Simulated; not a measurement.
# Sr2Au2Bi2, PBE: a self-consistent calculation at fixed positions

Program: an electronic-structure code (development build), plane waves with its own PAW datasets. The cell is a known structure type with other elements put in, then strained and with its atoms displaced. It was generated, and needn't be a real material.

## Input

Lengths are in Å, energies in eV and positions fractional. Keys for the starting density, mixing and convergence are left out.

```yaml
crystal:
  lattice:
    - [4.984371, 0.02029, 0.003247]
    - [-2.474614, 4.162479, -0.03774]
    - [0.005647, -0.072529, 8.554642]
  atoms:
    - { symbol: Sr, position: [0.996559, 0.001437, 0.004114] }
    - { symbol: Sr, position: [0.008956, 0.993091, 0.490324] }
    - { symbol: Au, position: [0.327788, 0.672458, 0.254593] }
    - { symbol: Au, position: [0.653246, 0.326898, 0.744997] }
    - { symbol: Bi, position: [0.328488, 0.649606, 0.746339] }
    - { symbol: Bi, position: [0.681798, 0.340833, 0.251408] }
kpoints:
  mp_grid: { grid: [4, 4, 2], shift: [0.5, 0.0, 0.0] }
magnetization:
  spin_polarized: false
scf:
  occupations: { method: fermi_dirac }
  lower_state_search: "off"
hamiltonian:
  pseudopotentials: { kind: paw }
  xc: pbe
basis:
  ecutwfc: 420
```

## Result

- Free energy: -58184.5335 eV per cell, -9697.4222 eV per atom (its zero depends on the PAW datasets)
- Energy extrapolated to zero smearing: -58184.5230 eV per cell
- Valence electrons: 88
- k-points at the start of the run: 16
- Spin: not polarised

Electrons near each atom are the smooth valence density's integral over a sphere (radii in Å: Sr 1.40, Au 1.40, Bi 1.40). The spheres may overlap, only waves up to 11 Å⁻¹ are summed, and the values aren't ionic charges.

| Atom | Electrons |
|---|---|
| Sr 1 | 7.99 |
| Sr 2 | 8.01 |
| Au 3 | 17.86 |
| Au 4 | 17.84 |
| Bi 5 | 12.96 |
| Bi 6 | 12.99 |

Long-wave Fourier components of the smooth valence density, as the integral over the cell of the density times exp(-iG·r), in electrons:

| h k l | d, Å | Re | Im |
|---|---|---|---|
| 0 0 1 | 8.554 | -1.51 | -0.75 |
| 1 0 0 | 4.295 | -12.2 | -0.83 |
| 0 0 2 | 4.277 | -38.1 | 0.08 |
| 1 -1 0 | 4.263 | -12.9 | -0.67 |
| 0 1 0 | 4.172 | -13.1 | -0.18 |
| 1 0 -1 | 3.850 | 6.71 | 3.10 |
| 1 -1 1 | 3.831 | 7.30 | 2.65 |
| 1 0 1 | 3.826 | -5.52 | -1.93 |
| 1 -1 -1 | 3.801 | -6.10 | -1.26 |
| 0 1 -1 | 3.775 | -7.84 | 0.55 |
| 0 1 1 | 3.725 | 8.96 | -1.31 |
| 1 0 -2 | 3.042 | 27.9 | -0.20 |
| 1 -1 2 | 3.035 | 28.4 | 0.28 |
| 1 0 2 | 3.019 | 29.3 | 0.88 |

This state isn't known to be the ground state.
